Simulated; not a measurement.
# CrCl2, BLYP: a self-consistent calculation at fixed positions

Program: an electronic-structure code (development build), plane waves with its own PAW datasets. The system is an isolated atom, molecule or cluster in a periodic box.

## Input

Lengths are in Å, energies in eV and positions fractional. Keys for the starting density, mixing and convergence are left out.

```yaml
crystal:
  lattice:
    - [14.811119, 0.0, 0.0]
    - [0.0, 14.811119, 0.0]
    - [0.0, 0.0, 14.811119]
  atoms:
    - { symbol: Cr, position: [0.5, 0.5, 0.5] }
    - { symbol: Cl, position: [0.5, 0.5, 0.655584713] }
    - { symbol: Cl, position: [0.5, 0.5, 0.344415287] }
kpoints:
  mp_grid: { grid: [1, 1, 1], shift: [0.0, 0.0, 0.0] }
magnetization:
  spin_polarized: false
scf:
  occupations: { method: cold, width: 0.0173 }
  lower_state_search: "off"
hamiltonian:
  pseudopotentials: { kind: paw }
  xc: blyp
basis:
  ecutwfc: 420
```

## Result

- Free energy: -5552.6377 eV per cell, -1850.8792 eV per atom (its zero depends on the PAW datasets)
- Energy extrapolated to zero smearing: -5552.6374 eV per cell
- Valence electrons: 28
- k-points at the start of the run: 1
- Spin: not polarised

Electrons near each atom are the smooth valence density's integral over a sphere (radii in Å: Cr 1.40, Cl 1.28). The spheres may overlap, only waves up to 11 Å⁻¹ are summed, and the values aren't ionic charges.

| Atom | Electrons |
|---|---|
| Cr 1 | 12.78 |
| Cl 2 | 6.11 |
| Cl 3 | 6.11 |

Long-wave Fourier components of the smooth valence density, as its integral over the cell times exp(-iG·r), in electrons:

| h k l | d, Å | Re | Im |
|---|---|---|---|
| 0 0 1 | 14.811 | -21.2 | 0.00 |
| 0 1 0 | 14.811 | -27.3 | 0.00 |
| 1 0 0 | 14.811 | -27.3 | 0.00 |
| 0 1 1 | 10.473 | 20.7 | 0.00 |
| 0 1 -1 | 10.473 | 20.7 | 0.00 |
| 1 0 1 | 10.473 | 20.7 | 0.00 |
| 1 0 -1 | 10.473 | 20.7 | 0.00 |
| 1 1 0 | 10.473 | 26.6 | 0.00 |
| 1 -1 0 | 10.473 | 26.6 | 0.00 |
| 1 1 1 | 8.551 | -20.2 | 0.00 |
| 1 1 -1 | 8.551 | -20.2 | 0.00 |
| 1 -1 1 | 8.551 | -20.2 | 0.00 |
| 1 -1 -1 | 8.551 | -20.2 | 0.00 |
| 0 0 2 | 7.406 | 7.88 | 0.00 |

This state isn't known to be the ground state.
